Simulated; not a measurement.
# Se8As6, a composed functional: a self-consistent calculation at fixed positions

Program: an electronic-structure code (development build), plane waves with its own PAW datasets. The cell is a known structure type with other elements put in, then strained and with its atoms displaced. It was generated, and needn't be a real material.

## Input

Lengths are in Å, energies in eV and positions fractional. Keys for the starting density, mixing and convergence are left out.

```yaml
crystal:
  lattice:
    - [-4.076673, 4.197033, 4.09298]
    - [4.171058, -4.098272, 4.088604]
    - [3.941468, 3.963068, -3.994219]
  atoms:
    - { symbol: Se, position: [0.135821, 0.158324, 0.149222] }
    - { symbol: Se, position: [0.842616, 0.509928, 0.001615] }
    - { symbol: Se, position: [0.487002, 0.018105, 0.346666] }
    - { symbol: Se, position: [0.003058, 0.878261, 0.493802] }
    - { symbol: Se, position: [0.341982, 0.487642, 0.015007] }
    - { symbol: Se, position: [0.630193, 0.669524, 0.670533] }
    - { symbol: Se, position: [0.995056, 0.345671, 0.48633] }
    - { symbol: Se, position: [0.527569, 0.036408, 0.888099] }
    - { symbol: As, position: [0.265196, 0.631357, 0.36485] }
    - { symbol: As, position: [0.394726, 0.283139, 0.608414] }
    - { symbol: As, position: [0.747917, 0.89865, 0.125968] }
    - { symbol: As, position: [0.126338, 0.74071, 0.862889] }
    - { symbol: As, position: [0.612868, 0.371961, 0.247389] }
    - { symbol: As, position: [0.828923, 0.119468, 0.720357] }
kpoints:
  mp_grid: { grid: [3, 3, 3], shift: [0.0, 0.5, 0.0] }
magnetization:
  spin_polarized: false
scf:
  occupations: { method: fermi_dirac }
  lower_state_search: "off"
hamiltonian:
  pseudopotentials: { kind: paw }
  xc: { exchange: { slater: 0.64, pbe: 0.36 }, correlation: lyp }
basis:
  ecutwfc: 420
```

## Result

- Free energy: -71791.4963 eV per cell, -5127.9640 eV per atom (its zero depends on the PAW datasets)
- Energy extrapolated to zero smearing: -71791.4021 eV per cell
- Valence electrons: 218
- k-points at the start of the run: 14
- Spin: not polarised

Electrons near each atom are the smooth valence density's integral over a sphere (radii in Å: Se 1.40, As 1.40). The spheres may overlap, only waves up to 11 Å⁻¹ are summed, and the values aren't ionic charges.

| Atom | Electrons |
|---|---|
| Se 1 | 14.96 |
| Se 2 | 14.92 |
| Se 3 | 15.04 |
| Se 4 | 14.90 |
| Se 5 | 14.97 |
| Se 6 | 15.06 |
| Se 7 | 14.97 |
| Se 8 | 15.05 |
| As 9 | 13.83 |
| As 10 | 13.89 |
| As 11 | 13.91 |
| As 12 | 13.72 |
| As 13 | 13.87 |
| As 14 | 13.81 |

Long-wave Fourier components of the smooth valence density, as its integral over the cell times exp(-iG·r), in electrons:

| h k l | d, Å | Re | Im |
|---|---|---|---|
| 1 -1 0 | 5.849 | -0.48 | 5.19 |
| 1 0 0 | 5.847 | -6.29 | 3.81 |
| 0 1 0 | 5.827 | 1.33 | -7.08 |
| 0 1 -1 | 5.704 | 2.97 | 3.91 |
| 1 0 -1 | 5.690 | 4.97 | 4.03 |
| 0 0 1 | 5.655 | 1.00 | -5.86 |
| 1 1 -1 | 4.089 | -4.27 | 1.76 |
| 1 -1 1 | 4.077 | -3.72 | -3.58 |
| 1 -1 -1 | 4.054 | -2.93 | -0.99 |
| 2 -1 0 | 3.380 | 6.39 | 4.65 |
| 1 -2 0 | 3.369 | -8.93 | 6.14 |
| 1 1 0 | 3.368 | -2.90 | 18.5 |
| 2 0 -1 | 3.352 | -22.4 | -9.64 |
| 1 -2 1 | 3.351 | 4.30 | -1.66 |

This state isn't known to be the ground state.
